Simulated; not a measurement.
# F4K2Ag, Hartree-Fock: a self-consistent calculation at fixed positions

Program: an electronic-structure code (development build), plane waves with its own PAW datasets. The cell is a known structure type with other elements put in, then strained and with its atoms displaced. It was generated, and needn't be a real material.

## Input

Lengths are in Å, energies in eV and positions fractional. Keys for the starting density, mixing and convergence are left out.

```yaml
crystal:
  lattice:
    - [0.026895, 4.398774, 0.058995]
    - [4.326706, 0.026895, 0.105133]
    - [2.01395, 2.121452, -6.551917]
  atoms:
    - { symbol: F, position: [0.156733, 0.149956, 0.700676] }
    - { symbol: F, position: [0.854805, 0.866469, 0.291874] }
    - { symbol: K, position: [0.347775, 0.357345, 0.285156] }
    - { symbol: K, position: [0.649253, 0.625269, 0.714561] }
    - { symbol: F, position: [0.502293, 0.989535, 0.997414] }
    - { symbol: F, position: [0.005394, 0.500863, 0.990832] }
    - { symbol: Ag, position: [0.999402, 0.990747, 0.006487] }
kpoints:
  mp_grid: { grid: [3, 3, 2], shift: [0, 0, 0] }
magnetization:
  spin_polarized: false
scf:
  occupations: { method: fermi_dirac }
hamiltonian:
  pseudopotentials: { kind: paw }
  xc: hf
basis:
  ecutwfc: 420
```

## Result

The hybrid ran on the mesh above. Its free energy and density were then corrected to a 4×4×3 mesh, by adding the change that a PBE run showed between the two meshes.

- Free energy: -13776.6183 eV per cell, -1968.0883 eV per atom (its zero depends on the PAW datasets)
- Valence electrons: 65
- k-points at the start of the run: 10
- Spin: not polarised

Electrons near each atom are the smooth valence density's integral over a sphere (radii in Å: F 0.96, K 1.40, Ag 1.40). The spheres may overlap, only waves up to 11 Å⁻¹ are summed, and the values aren't ionic charges.

| Atom | Electrons |
|---|---|
| F 1 | 6.81 |
| F 2 | 6.85 |
| K 3 | 7.79 |
| K 4 | 7.79 |
| F 5 | 6.84 |
| F 6 | 6.82 |
| Ag 7 | 18.27 |

Long-wave Fourier components of the smooth valence density, as its integral over the cell times exp(-iG·r), in electrons:

| h k l | d, Å | Re | Im |
|---|---|---|---|
| 0 0 1 | 6.626 | 23.6 | -0.24 |
| 1 0 0 | 4.207 | 14.9 | -0.42 |
| 0 1 0 | 4.170 | 14.5 | 0.43 |
| 1 0 1 | 4.141 | 14.3 | -0.58 |
| 0 1 1 | 4.052 | 14.7 | -0.15 |
| 0 0 2 | 3.313 | 5.29 | -0.74 |
| 0 1 -1 | 3.167 | 11.6 | 3.24 |
| 1 0 -1 | 3.159 | 11.7 | 0.97 |
| 1 1 1 | 3.100 | 23.2 | -0.29 |
| 1 0 2 | 3.076 | 11.1 | -0.65 |
| 1 -1 0 | 3.065 | 22.9 | -0.36 |
| 0 1 2 | 3.017 | 11.3 | 0.22 |
| 1 1 0 | 2.868 | -3.91 | 0.80 |
| 1 -1 1 | 2.799 | -2.55 | -0.98 |

This state isn't known to be the ground state.
